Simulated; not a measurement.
# Br8Ba4, PBE: a self-consistent calculation at fixed positions

Program: an electronic-structure code (development build), plane waves with its own PAW datasets. The cell is a slab in vacuum. It was generated, and needn't be a real material.

## Input

Lengths are in Å, energies in eV and positions fractional. Keys for the starting density, mixing and convergence are left out.

```yaml
crystal:
  lattice:
    - [9.449493, 0.0, 0.0]
    - [-0.013355, 7.90397, 0.0]
    - [0.0, 0.0, 13.60538]
  atoms:
    - { symbol: Br, position: [0.827881, 0.03377, 0.285095] }
    - { symbol: Br, position: [0.330646, 0.441738, 0.087002] }
    - { symbol: Br, position: [0.679775, 0.548941, 0.258517] }
    - { symbol: Br, position: [0.105343, 0.951051, 0.077763] }
    - { symbol: Ba, position: [0.113374, 0.274468, 0.263844] }
    - { symbol: Ba, position: [0.592484, 0.253719, 0.085874] }
    - { symbol: Ba, position: [0.368159, 0.712798, 0.269481] }
    - { symbol: Ba, position: [0.907143, 0.733768, 0.106445] }
    - { symbol: Br, position: [0.400274, 0.166473, 0.270549] }
    - { symbol: Br, position: [0.934837, 0.350987, 0.072153] }
    - { symbol: Br, position: [0.046386, 0.615124, 0.254112] }
    - { symbol: Br, position: [0.570569, 0.847095, 0.109581] }
kpoints:
  mp_grid: { grid: [2, 3, 1], shift: [0.0, 0.0, 0.0] }
magnetization:
  spin_polarized: false
scf:
  occupations: { method: fermi_dirac }
  lower_state_search: "off"
hamiltonian:
  pseudopotentials: { kind: paw }
  xc: pbe
basis:
  ecutwfc: 420
```

## Result

- Free energy: -46084.1499 eV per cell, -3840.3458 eV per atom (its zero depends on the PAW datasets)
- Energy extrapolated to zero smearing: -46084.1499 eV per cell
- Valence electrons: 96
- k-points at the start of the run: 4
- Spin: not polarised

Electrons near each atom are the smooth valence density's integral over a sphere (radii in Å: Br 1.40, Ba 1.40). The spheres may overlap, only waves up to 11 Å⁻¹ are summed, and the values aren't ionic charges.

| Atom | Electrons |
|---|---|
| Br 1 | 6.05 |
| Br 2 | 6.14 |
| Br 3 | 6.09 |
| Br 4 | 6.21 |
| Ba 5 | 7.43 |
| Ba 6 | 7.34 |
| Ba 7 | 7.32 |
| Ba 8 | 7.59 |
| Br 9 | 6.15 |
| Br 10 | 6.13 |
| Br 11 | 6.32 |
| Br 12 | 6.12 |

Long-wave Fourier components of the smooth valence density, as its integral over the cell times exp(-iG·r), in electrons:

| h k l | d, Å | Re | Im |
|---|---|---|---|
| 0 0 1 | 13.605 | 33.6 | -69.9 |
| 1 0 0 | 9.450 | 4.18 | -0.59 |
| 0 1 0 | 7.904 | -5.39 | -1.15 |
| 1 0 1 | 7.761 | 0.30 | 1.03 |
| 1 0 -1 | 7.761 | 4.30 | 5.48 |
| 0 1 1 | 6.834 | -1.38 | 3.85 |
| 0 1 -1 | 6.834 | -2.75 | -5.20 |
| 0 0 2 | 6.803 | -22.0 | -27.2 |
| 1 -1 0 | 6.068 | 2.10 | 0.28 |
| 1 1 0 | 6.058 | -3.59 | 4.46 |
| 1 -1 1 | 5.542 | 2.68 | -6.94 |
| 1 -1 -1 | 5.542 | -1.86 | -3.23 |
| 1 1 1 | 5.534 | 2.01 | 8.82 |
| 1 1 -1 | 5.534 | -2.07 | 0.00 |

This state isn't known to be the ground state.
